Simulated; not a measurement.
# Cu2O6C2H4, LDA: a self-consistent calculation at fixed positions

Program: an electronic-structure code (development build), plane waves with its own PAW datasets. The cell matches entry 7231534 of the Crystallography Open Database, at 0.996 times its volume per atom.

## Input

Lengths are in Å, energies in eV and positions fractional. Keys for the starting density, mixing and convergence are left out.

```yaml
crystal:
  lattice:
    - [3.25277021, 0.0, 0.0]
    - [0.0, 5.93025923, 0.0]
    - [-1.48029304, 0.0, 7.08265897]
  atoms:
    - { symbol: Cu, position: [0.5, 0.5, 0.5] }
    - { symbol: Cu, position: [0.5, 0.0, 0.5] }
    - { symbol: O, position: [0.106, 0.75, 0.4409] }
    - { symbol: O, position: [0.894, 0.25, 0.5591] }
    - { symbol: O, position: [0.4246, 0.4397, 0.2293] }
    - { symbol: O, position: [0.5754, 0.9397, 0.7707] }
    - { symbol: O, position: [0.5754, 0.5603, 0.7707] }
    - { symbol: O, position: [0.4246, 0.0603, 0.2293] }
    - { symbol: C, position: [0.4161, 0.25, 0.1517] }
    - { symbol: C, position: [0.5839, 0.75, 0.8483] }
    - { symbol: H, position: [0.4019, 0.25, 0.0222] }
    - { symbol: H, position: [0.5981, 0.75, 0.9778] }
    - { symbol: H, position: [0.048, 0.75, 0.317] }
    - { symbol: H, position: [0.952, 0.25, 0.683] }
kpoints:
  mp_grid: { grid: [6, 3, 3], shift: [0.0, 0.0, 0.0] }
magnetization:
  spin_polarized: false
scf:
  occupations: { method: tetrahedron }
  lower_state_search: "off"
hamiltonian:
  pseudopotentials: { kind: paw }
  xc: lda
basis:
  ecutwfc: 420
```

## Result

- Free energy: -16984.6637 eV per cell, -1213.1903 eV per atom (its zero depends on the PAW datasets)
- Valence electrons: 86
- k-points at the start of the run: 20
- Spin: not polarised

Electrons near each atom are the smooth valence density's integral over a sphere (radii in Å: Cu 1.40, O 0.95, C 1.06, H 0.66). The spheres may overlap, only waves up to 11 Å⁻¹ are summed, and the values aren't ionic charges.

| Atom | Electrons |
|---|---|
| Cu 1 | 19.05 |
| Cu 2 | 19.05 |
| O 3 | 5.89 |
| O 4 | 5.89 |
| O 5 | 5.94 |
| O 6 | 5.94 |
| O 7 | 5.94 |
| O 8 | 5.94 |
| C 9 | 5.78 |
| C 10 | 5.78 |
| H 11 | 1.10 |
| H 12 | 1.10 |
| H 13 | 1.32 |
| H 14 | 1.32 |

Long-wave Fourier components of the smooth valence density, as its integral over the cell times exp(-iG·r), in electrons:

| h k l | d, Å | Re | Im |
|---|---|---|---|
| 0 0 1 | 7.083 | -38.3 | 0.00 |
| 0 1 1 | 4.547 | -7.58 | 0.00 |
| 0 1 -1 | 4.547 | 7.58 | 0.00 |
| 0 0 2 | 3.541 | 18.5 | 0.00 |
| 1 0 0 | 3.184 | -42.7 | 0.00 |
| 1 0 -1 | 3.155 | 29.4 | 0.00 |
| 0 1 2 | 3.041 | -13.0 | 0.00 |
| 0 1 -2 | 3.041 | 13.0 | 0.00 |
| 0 2 0 | 2.965 | 26.4 | 0.00 |
| 1 1 0 | 2.805 | -0.07 | 0.00 |
| 1 -1 0 | 2.805 | 0.07 | 0.00 |
| 1 1 -1 | 2.786 | -18.8 | 0.00 |
| 1 -1 -1 | 2.786 | 18.8 | 0.00 |
| 0 2 1 | 2.735 | -21.3 | 0.00 |

This state isn't known to be the ground state.
